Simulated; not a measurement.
# S6F2K6C2, a composed functional: a self-consistent calculation at fixed positions

Program: an electronic-structure code (development build), plane waves with its own PAW datasets. The cell is disordered. It was generated, and needn't be a real material.

## Input

Lengths are in Å, energies in eV and positions fractional. Keys for the starting density, mixing and convergence are left out.

```yaml
crystal:
  lattice:
    - [8.053284, -1.218241, -0.348448]
    - [-0.306385, 6.362901, 0.251228]
    - [-0.001932, 1.577505, 7.312654]
  atoms:
    - { symbol: S, position: [0.376447, 0.438114, 0.498781] }
    - { symbol: S, position: [0.763639, 0.790738, 0.124714] }
    - { symbol: S, position: [0.620961, 0.474692, 0.331753] }
    - { symbol: S, position: [0.474281, 0.78477, 0.298939] }
    - { symbol: S, position: [0.754595, 0.472424, 0.690222] }
    - { symbol: S, position: [0.554291, 0.999344, 0.0016] }
    - { symbol: F, position: [0.545602, 0.125362, 0.227824] }
    - { symbol: F, position: [0.27109, 0.276451, 0.750375] }
    - { symbol: K, position: [0.954646, 0.047182, 0.773714] }
    - { symbol: K, position: [0.122396, 0.628291, 0.642743] }
    - { symbol: K, position: [0.474441, 0.532175, 0.949496] }
    - { symbol: K, position: [0.531338, 0.036857, 0.595789] }
    - { symbol: K, position: [0.211692, 0.068658, 0.236347] }
    - { symbol: K, position: [0.851378, 0.322941, 0.103818] }
    - { symbol: C, position: [0.889891, 0.592548, 0.35295] }
    - { symbol: C, position: [0.776997, 0.813477, 0.520994] }
kpoints:
  mp_grid: { grid: [3, 3, 3], shift: [0.0, 0.0, 0.0] }
magnetization:
  spin_polarized: false
scf:
  occupations: { method: gaussian, width: 0.1041 }
  lower_state_search: "off"
hamiltonian:
  pseudopotentials: { kind: paw }
  xc: { exchange: { pbe: 0.68, rpbe: 0.32 }, correlation: lyp }
basis:
  ecutwfc: 420
```

## Result

- Free energy: -16782.5268 eV per cell, -1048.9079 eV per atom (its zero depends on the PAW datasets)
- Energy extrapolated to zero smearing: -16782.4946 eV per cell
- Valence electrons: 112
- k-points at the start of the run: 14
- Spin: not polarised

Electrons near each atom are the smooth valence density's integral over a sphere (radii in Å: S 1.32, F 0.96, K 1.40, C 1.06). The spheres may overlap, only waves up to 11 Å⁻¹ are summed, and the values aren't ionic charges.

| Atom | Electrons |
|---|---|
| S 1 | 5.31 |
| S 2 | 5.36 |
| S 3 | 5.31 |
| S 4 | 5.33 |
| S 5 | 5.20 |
| S 6 | 5.35 |
| F 7 | 6.72 |
| F 8 | 6.67 |
| K 9 | 7.86 |
| K 10 | 7.89 |
| K 11 | 7.89 |
| K 12 | 7.92 |
| K 13 | 7.83 |
| K 14 | 7.89 |
| C 15 | 3.27 |
| C 16 | 3.15 |

Long-wave Fourier components of the smooth valence density, as its integral over the cell times exp(-iG·r), in electrons:

| h k l | d, Å | Re | Im |
|---|---|---|---|
| 1 0 0 | 7.988 | -17.2 | 8.68 |
| 0 0 1 | 7.243 | -3.13 | -2.44 |
| 0 1 0 | 6.066 | 0.30 | -6.88 |
| 1 0 -1 | 5.435 | -9.09 | -4.74 |
| 1 -1 0 | 5.333 | 3.51 | -3.68 |
| 0 1 1 | 5.321 | 6.72 | -11.9 |
| 1 0 1 | 5.299 | 7.88 | 16.7 |
| 1 -1 -1 | 4.855 | 12.2 | -0.36 |
| 1 1 0 | 4.448 | -8.45 | 1.67 |
| 0 1 -1 | 4.183 | 1.44 | -1.17 |
| 1 1 1 | 4.097 | -5.18 | -6.18 |
| 2 0 0 | 3.994 | 6.04 | 2.18 |
| 1 -1 1 | 3.892 | -5.44 | 12.9 |
| 2 -1 0 | 3.664 | 4.98 | -11.0 |

This state isn't known to be the ground state.
